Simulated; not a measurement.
# K2P2V2, r2SCAN with spin-orbit coupling: a self-consistent calculation at fixed positions

Program: an electronic-structure code (development build), plane waves with its own PAW datasets. The cell is a known structure type with other elements put in, at an estimated volume. It was generated, and needn't be a real material.

## Input

Lengths are in Å, energies in eV and positions fractional. Keys for the starting density, mixing and convergence are left out.

```yaml
crystal:
  lattice:
    - [4.227979, 0.0, 0.0]
    - [0.0, 4.227979, 0.0]
    - [0.0, 0.0, 7.604412]
  atoms:
    - { symbol: K, position: [0.0, 0.5, 0.644] }
    - { symbol: K, position: [0.5, 0.0, 0.356] }
    - { symbol: P, position: [0.0, 0.5, 0.182] }
    - { symbol: P, position: [0.5, 0.0, 0.818] }
    - { symbol: V, position: [0.0, 0.0, 0.0], spin: 2, spin_axis: [1.0, 0.0, 0.0] }
    - { symbol: V, position: [0.5, 0.5, 0.0], spin: 2, spin_axis: [1.0, 0.0, 0.0] }
kpoints:
  mp_grid: { grid: [4, 4, 3], shift: [0.0, 0.0, 0.0] }
magnetization:
  noncollinear: true
  spin_orbit: true
scf:
  occupations: { method: fermi_dirac }
hamiltonian:
  pseudopotentials: { kind: paw_fr }
  xc: r2scan
basis:
  ecutwfc: 500
```

## Result

- Free energy: -10437.4743 eV per cell, -1739.5791 eV per atom (its zero depends on the PAW datasets)
- Energy extrapolated to zero smearing: -10437.4417 eV per cell
- Valence electrons: 54
- k-points at the start of the run: 18
- Spin: spinor wavefunctions
- Total spin moment of the cell: about (5.9, 0.0, 0.0) μB

Electrons near each atom are the smooth valence density's integral over a sphere (radii in Å: K 1.40, P 1.39, V 1.40). The spheres may overlap, only waves up to 11 Å⁻¹ are summed, and the values aren't ionic charges. The spin moments are the program's own, under a smooth weight round each atom that overlaps its neighbours', so an atom can show some of a neighbour's spin and they needn't add up to the total.

| Atom | Electrons | Spin moment (x, y, z), μB |
|---|---|---|
| K 1 | 7.89 | 0.03, 0.00, 0.00 |
| K 2 | 7.89 | 0.03, 0.00, 0.00 |
| P 3 | 4.66 | -0.04, 0.00, 0.00 |
| P 4 | 4.66 | -0.04, 0.00, 0.00 |
| V 5 | 12.11 | 2.34, 0.00, 0.00 |
| V 6 | 12.11 | 2.34, 0.00, 0.00 |

Long-wave Fourier components of the smooth valence density, as its integral over the cell times exp(-iG·r), in electrons:

| h k l | d, Å | Re | Im |
|---|---|---|---|
| 0 0 1 | 7.604 | 17.8 | 0.00 |
| 0 0 2 | 3.802 | 12.6 | 0.00 |
| 0 1 1 | 3.695 | 0.00 | -4.40 |
| 0 1 -1 | 3.695 | 0.00 | 4.40 |
| 1 0 1 | 3.695 | 0.00 | 4.40 |
| 1 0 -1 | 3.695 | 0.00 | -4.40 |
| 1 1 0 | 2.990 | 2.91 | 0.00 |
| 1 -1 0 | 2.990 | 2.91 | 0.00 |
| 0 1 2 | 2.827 | 0.00 | 11.6 |
| 0 1 -2 | 2.827 | 0.00 | -11.6 |
| 1 0 2 | 2.827 | 0.00 | -11.6 |
| 1 0 -2 | 2.827 | 0.00 | 11.6 |
| 1 1 1 | 2.782 | 20.5 | 0.00 |
| 1 1 -1 | 2.782 | 20.5 | 0.00 |

This state isn't known to be the ground state.
